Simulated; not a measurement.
# Mn2S4Cs4, a composed functional: a self-consistent calculation at fixed positions

Program: an electronic-structure code (development build), plane waves with its own PAW datasets. The cell is strained, with displaced atoms. It was generated, and needn't be a real material.

## Input

Lengths are in Å, energies in eV and positions fractional. Keys for the starting density, mixing and convergence are left out.

```yaml
crystal:
  lattice:
    - [-0.080387, -0.123265, 6.483578]
    - [7.479276, -0.184117, -0.095114]
    - [3.612662, 6.696036, -3.421768]
  atoms:
    - { symbol: Mn, position: [0.261462, 0.009899, 0.979733] }
    - { symbol: Mn, position: [0.699438, 0.983186, 0.999634] }
    - { symbol: S, position: [0.92231, 0.267821, 0.827917] }
    - { symbol: S, position: [0.10796, 0.742852, 0.183342] }
    - { symbol: S, position: [0.602907, 0.074553, 0.217692] }
    - { symbol: S, position: [0.435404, 0.909524, 0.808243] }
    - { symbol: Cs, position: [0.163575, 0.188361, 0.284982] }
    - { symbol: Cs, position: [0.867999, 0.808582, 0.701822] }
    - { symbol: Cs, position: [0.330035, 0.515509, 0.666318] }
    - { symbol: Cs, position: [0.596898, 0.522035, 0.295624] }
kpoints:
  mp_grid: { grid: [3, 3, 3], shift: [0.0, 0.5, 0.0] }
magnetization:
  spin_polarized: false
scf:
  occupations: { method: fermi_dirac }
  lower_state_search: "off"
hamiltonian:
  pseudopotentials: { kind: paw }
  xc: { exchange: { pbe: 0.33, rpw86: 0.67 }, correlation: pbe }
basis:
  ecutwfc: 420
```

## Result

- Free energy: -34311.8950 eV per cell, -3431.1895 eV per atom (its zero depends on the PAW datasets)
- Energy extrapolated to zero smearing: -34311.6689 eV per cell
- Valence electrons: 90
- k-points at the start of the run: 14
- Spin: not polarised

Electrons near each atom are the smooth valence density's integral over a sphere (radii in Å: Mn 1.40, S 1.32, Cs 1.40). The spheres may overlap, only waves up to 11 Å⁻¹ are summed, and the values aren't ionic charges.

| Atom | Electrons |
|---|---|
| Mn 1 | 14.25 |
| Mn 2 | 14.52 |
| S 3 | 5.24 |
| S 4 | 5.26 |
| S 5 | 5.27 |
| S 6 | 5.51 |
| Cs 7 | 6.70 |
| Cs 8 | 6.70 |
| Cs 9 | 6.68 |
| Cs 10 | 6.70 |

Long-wave Fourier components of the smooth valence density, as its integral over the cell times exp(-iG·r), in electrons:

| h k l | d, Å | Re | Im |
|---|---|---|---|
| 0 0 1 | 6.716 | 26.0 | 0.49 |
| 0 1 0 | 6.673 | 27.0 | 2.71 |
| 0 1 1 | 6.394 | 25.9 | 1.11 |
| 1 0 -1 | 5.928 | -2.84 | -2.41 |
| 1 0 0 | 5.747 | -6.06 | -3.05 |
| 1 -1 -1 | 4.960 | -4.30 | 1.84 |
| 1 1 0 | 4.831 | -5.75 | 0.13 |
| 1 1 -1 | 4.043 | -7.20 | -1.51 |
| 1 -1 0 | 3.996 | -0.30 | 2.48 |
| 1 -1 -2 | 3.984 | -6.93 | 0.39 |
| 0 1 -1 | 3.929 | 32.2 | -1.33 |
| 1 1 1 | 3.812 | -6.82 | -4.65 |
| 0 1 2 | 3.758 | 28.8 | 4.58 |
| 1 0 -2 | 3.754 | -3.83 | 1.59 |

This state isn't known to be the ground state.
